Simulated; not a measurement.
# Cu2Sc2O4, r2SCAN +U: a self-consistent calculation at fixed positions

Program: an electronic-structure code (development build), plane waves with its own PAW datasets. The cell matches entry 4000161 of the Crystallography Open Database, at 0.977 times its volume per atom.

## Input

Lengths are in Å, energies in eV and positions fractional. Keys for the starting density, mixing and convergence are left out.

```yaml
crystal:
  lattice:
    - [3.191938, 0.0, 0.0]
    - [-1.595969, 2.76429589, 0.0]
    - [0.0, 0.0, 11.31509431]
  atoms:
    - { symbol: Cu, position: [0.3333, 0.6667, 0.25] }
    - { symbol: Cu, position: [0.6666, 0.3333, 0.75] }
    - { symbol: Sc, position: [0.0, 0.0, 0.0] }
    - { symbol: Sc, position: [0.0, 0.0, 0.5] }
    - { symbol: O, position: [0.3333, 0.6667, 0.0895] }
    - { symbol: O, position: [0.6666, 0.3333, 0.5895] }
    - { symbol: O, position: [0.3333, 0.6667, 0.4105] }
    - { symbol: O, position: [0.6667, 0.3334, 0.9105] }
kpoints:
  mp_grid: { grid: [6, 6, 2], shift: [0.0, 0.0, 0.5] }
magnetization:
  spin_polarized: false
scf:
  occupations: { method: fermi_dirac, width: 0.1175 }
hamiltonian:
  pseudopotentials: { kind: paw }
  xc: r2scan
  hubbard:
    projectors: all-electron-ortho-atomic
    sites: [{ species: Cu, l: d, u_eff: 2.6 }]
basis:
  ecutwfc: 500
```

## Result

- Free energy: -19827.6072 eV per cell, -2478.4509 eV per atom (its zero depends on the PAW datasets)
- Energy extrapolated to zero smearing: -19827.6072 eV per cell
- Valence electrons: 84
- k-points at the start of the run: 36
- Spin: not polarised

Electrons near each atom are the smooth valence density's integral over a sphere (radii in Å: Cu 1.40, Sc 1.40, O 0.95). The spheres may overlap, only waves up to 11 Å⁻¹ are summed, and the values aren't ionic charges.

| Atom | Electrons |
|---|---|
| Cu 1 | 19.12 |
| Cu 2 | 19.12 |
| Sc 3 | 10.02 |
| Sc 4 | 10.02 |
| O 5 | 5.83 |
| O 6 | 5.83 |
| O 7 | 5.83 |
| O 8 | 5.83 |

Eigenvalues of the Hubbard occupation matrices (for one spin):

- Cu 1 3d: 0.86 0.99 0.99 1.00 1.00
- Cu 2 3d: 0.86 0.99 0.99 1.00 1.00

Long-wave Fourier components of the smooth valence density, as its integral over the cell times exp(-iG·r), in electrons:

| h k l | d, Å | Re | Im |
|---|---|---|---|
| 0 0 2 | 5.657 | -7.16 | 0.00 |
| 0 0 4 | 2.829 | 29.6 | 0.00 |
| 1 0 0 | 2.764 | -10.9 | -0.01 |
| 1 -1 0 | 2.764 | -10.9 | -0.01 |
| 0 1 0 | 2.764 | -10.9 | 0.00 |
| 1 0 1 | 2.685 | -31.6 | -0.01 |
| 1 0 -1 | 2.685 | 31.6 | 0.01 |
| 1 -1 1 | 2.685 | 31.6 | 0.01 |
| 1 -1 -1 | 2.685 | -31.6 | -0.01 |
| 0 1 1 | 2.685 | 31.6 | 0.00 |
| 0 1 -1 | 2.685 | -31.6 | 0.00 |
| 1 0 2 | 2.484 | 20.4 | 0.01 |
| 1 0 -2 | 2.484 | 20.4 | 0.00 |
| 1 -1 2 | 2.484 | 20.4 | 0.00 |

This state isn't known to be the ground state.
